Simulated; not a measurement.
# Li16Br16Sr, RPBE: a self-consistent calculation at fixed positions

Program: an electronic-structure code (development build), plane waves with its own PAW datasets. The cell is a crystal's, with a point defect. It was generated, and needn't be a real material.

## Input

Lengths are in Å, energies in eV and positions fractional. Keys for the starting density, mixing and convergence are left out.

```yaml
crystal:
  lattice:
    - [9.971188, -0.183702, 0.173997]
    - [-0.110258, 9.80918, 4.075314]
    - [0.146869, -0.252321, 8.748402]
  atoms:
    - { symbol: Li, position: [0.748234, 0.587465, 0.097737] }
    - { symbol: Li, position: [0.763381, 0.597539, 0.573483] }
    - { symbol: Li, position: [0.432198, 0.751505, 0.265985] }
    - { symbol: Li, position: [0.426479, 0.74755, 0.735678] }
    - { symbol: Li, position: [0.256166, 0.108375, 0.304966] }
    - { symbol: Li, position: [0.251177, 0.082764, 0.793618] }
    - { symbol: Li, position: [0.586173, 0.270108, 0.994465] }
    - { symbol: Li, position: [0.591822, 0.231654, 0.539208] }
    - { symbol: Li, position: [0.751365, 0.909327, 0.431871] }
    - { symbol: Li, position: [0.74654, 0.938293, 0.907591] }
    - { symbol: Li, position: [0.228541, 0.434755, 0.17331] }
    - { symbol: Li, position: [0.263536, 0.408274, 0.687615] }
    - { symbol: Li, position: [0.922938, 0.247465, 0.496869] }
    - { symbol: Li, position: [0.929764, 0.247585, 0.025251] }
    - { symbol: Li, position: [0.058854, 0.746376, 0.256335] }
    - { symbol: Li, position: [0.088588, 0.74402, 0.763811] }
    - { symbol: Br, position: [0.232958, 0.934005, 0.151873] }
    - { symbol: Br, position: [0.247985, 0.949237, 0.626507] }
    - { symbol: Br, position: [0.067436, 0.252219, 0.260523] }
    - { symbol: Br, position: [0.064071, 0.268415, 0.74949] }
    - { symbol: Br, position: [0.745975, 0.439304, 0.39179] }
    - { symbol: Br, position: [0.743559, 0.429232, 0.889202] }
    - { symbol: Br, position: [0.95816, 0.781702, 0.010756] }
    - { symbol: Br, position: [0.941453, 0.73635, 0.502334] }
    - { symbol: Br, position: [0.253832, 0.56582, 0.390213] }
    - { symbol: Br, position: [0.247477, 0.552662, 0.860494] }
    - { symbol: Br, position: [0.760688, 0.066481, 0.10806] }
    - { symbol: Br, position: [0.738049, 0.049735, 0.597306] }
    - { symbol: Br, position: [0.567723, 0.762014, 0.468802] }
    - { symbol: Br, position: [0.562123, 0.75264, 0.966403] }
    - { symbol: Br, position: [0.443694, 0.26032, 0.254815] }
    - { symbol: Br, position: [0.470957, 0.260791, 0.734799] }
    - { symbol: Sr, position: [0.978416, 0.487551, 0.74026] }
kpoints:
  mp_grid: { grid: [2, 2, 3], shift: [0.0, 0.0, 0.5] }
magnetization:
  spin_polarized: false
scf:
  occupations: { method: fermi_dirac }
  lower_state_search: "off"
hamiltonian:
  pseudopotentials: { kind: paw }
  xc: rpbe
basis:
  ecutwfc: 420
```

## Result

- Free energy: -51512.0130 eV per cell, -1560.9701 eV per atom (its zero depends on the PAW datasets)
- Energy extrapolated to zero smearing: -51511.9255 eV per cell
- Valence electrons: 170
- k-points at the start of the run: 8
- Spin: not polarised

Electrons near each atom are the smooth valence density's integral over a sphere (radii in Å: Li 1.40, Br 1.40, Sr 1.40). The spheres may overlap, only waves up to 11 Å⁻¹ are summed, and the values aren't ionic charges.

| Atom | Electrons |
|---|---|
| Li 1 | 2.53 |
| Li 2 | 2.93 |
| Li 3 | 2.69 |
| Li 4 | 2.59 |
| Li 5 | 2.79 |
| Li 6 | 2.57 |
| Li 7 | 2.84 |
| Li 8 | 3.03 |
| Li 9 | 2.83 |
| Li 10 | 2.61 |
| Li 11 | 2.62 |
| Li 12 | 2.83 |
| Li 13 | 2.60 |
| Li 14 | 2.75 |
| Li 15 | 2.89 |
| Li 16 | 2.66 |
| Br 17 | 6.13 |
| Br 18 | 6.16 |
| Br 19 | 6.19 |
| Br 20 | 6.29 |
| Br 21 | 6.14 |
| Br 22 | 6.25 |
| Br 23 | 6.15 |
| Br 24 | 6.25 |
| Br 25 | 6.14 |
| Br 26 | 6.18 |
| Br 27 | 6.15 |
| Br 28 | 6.18 |
| Br 29 | 6.20 |
| Br 30 | 6.14 |
| Br 31 | 6.14 |
| Br 32 | 6.19 |
| Sr 33 | 8.44 |

Long-wave Fourier components of the smooth valence density, as its integral over the cell times exp(-iG·r), in electrons:

| h k l | d, Å | Re | Im |
|---|---|---|---|
| 1 0 0 | 9.962 | 9.47 | 2.35 |
| 0 1 0 | 9.918 | -9.36 | -1.43 |
| 0 0 1 | 8.169 | -4.32 | 8.59 |
| 0 1 1 | 7.827 | 2.47 | -10.6 |
| 1 -1 0 | 7.157 | -8.09 | -0.01 |
| 1 1 0 | 6.907 | -7.04 | 0.94 |
| 1 0 1 | 6.461 | 0.41 | 5.30 |
| 1 1 1 | 6.201 | 4.29 | -7.33 |
| 1 0 -1 | 6.182 | 2.91 | -4.67 |
| 1 -1 -1 | 6.110 | 1.97 | 10.6 |
| 0 1 -1 | 5.425 | -0.84 | 7.89 |
| 0 2 1 | 5.130 | -2.57 | 12.6 |
| 2 0 0 | 4.981 | -10.7 | -4.02 |
| 0 2 0 | 4.959 | -13.0 | 5.35 |

This state isn't known to be the ground state.
